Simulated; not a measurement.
# CB2LaNi2, LDA: a self-consistent calculation at fixed positions

Program: an electronic-structure code (development build), plane waves with its own PAW datasets. The cell is a known structure type with other elements put in, then strained and with its atoms displaced. It was generated, and needn't be a real material.

## Input

Lengths are in Å, energies in eV and positions fractional. Keys for the starting density, mixing and convergence are left out.

```yaml
crystal:
  lattice:
    - [0.075785, 3.706519, 0.030007]
    - [3.479292, 0.075785, -0.012608]
    - [1.796105, 1.846963, -5.277919]
  atoms:
    - { symbol: C, position: [0.977049, 0.980452, 0.003652] }
    - { symbol: B, position: [0.123569, 0.12649, 0.729205] }
    - { symbol: B, position: [0.865457, 0.885249, 0.280424] }
    - { symbol: La, position: [0.463022, 0.481037, 0.009742] }
    - { symbol: Ni, position: [0.74276, 0.25435, 0.507066] }
    - { symbol: Ni, position: [0.226726, 0.764516, 0.527284] }
kpoints:
  mp_grid: { grid: [5, 6, 4], shift: [0.5, 0.5, 0.5] }
magnetization:
  spin_polarized: false
scf:
  occupations: { method: fermi_dirac }
  lower_state_search: "off"
hamiltonian:
  pseudopotentials: { kind: paw }
  xc: lda
basis:
  ecutwfc: 420
```

## Result

- Free energy: -18167.6109 eV per cell, -3027.9352 eV per atom (its zero depends on the PAW datasets)
- Energy extrapolated to zero smearing: -18167.5642 eV per cell
- Valence electrons: 57
- k-points at the start of the run: 60
- Spin: not polarised

Electrons near each atom are the smooth valence density's integral over a sphere (radii in Å: C 1.06, B 1.15, La 1.40, Ni 1.38). The spheres may overlap, only waves up to 11 Å⁻¹ are summed, and the values aren't ionic charges.

| Atom | Electrons |
|---|---|
| C 1 | 4.37 |
| B 2 | 3.50 |
| B 3 | 3.31 |
| La 4 | 8.48 |
| Ni 5 | 18.04 |
| Ni 6 | 18.10 |

Long-wave Fourier components of the smooth valence density, as its integral over the cell times exp(-iG·r), in electrons:

| h k l | d, Å | Re | Im |
|---|---|---|---|
| 0 0 1 | 5.286 | -22.0 | 2.99 |
| 1 0 0 | 3.514 | 1.58 | -0.59 |
| 1 0 1 | 3.477 | 0.17 | -0.54 |
| 0 1 1 | 3.310 | -3.03 | 0.33 |
| 0 1 0 | 3.295 | 1.16 | -0.39 |
| 0 0 2 | 2.643 | 27.8 | -5.78 |
| 1 1 1 | 2.590 | -18.0 | 3.10 |
| 1 0 -1 | 2.575 | -5.38 | -1.21 |
| 1 0 2 | 2.532 | -4.54 | 0.17 |
| 0 1 2 | 2.485 | 1.23 | -0.73 |
| 1 -1 0 | 2.483 | -17.5 | -3.29 |
| 0 1 -1 | 2.466 | -1.47 | -0.17 |
| 1 1 0 | 2.331 | 27.4 | 2.09 |
| 1 1 2 | 2.321 | 26.3 | -3.20 |

This state isn't known to be the ground state.
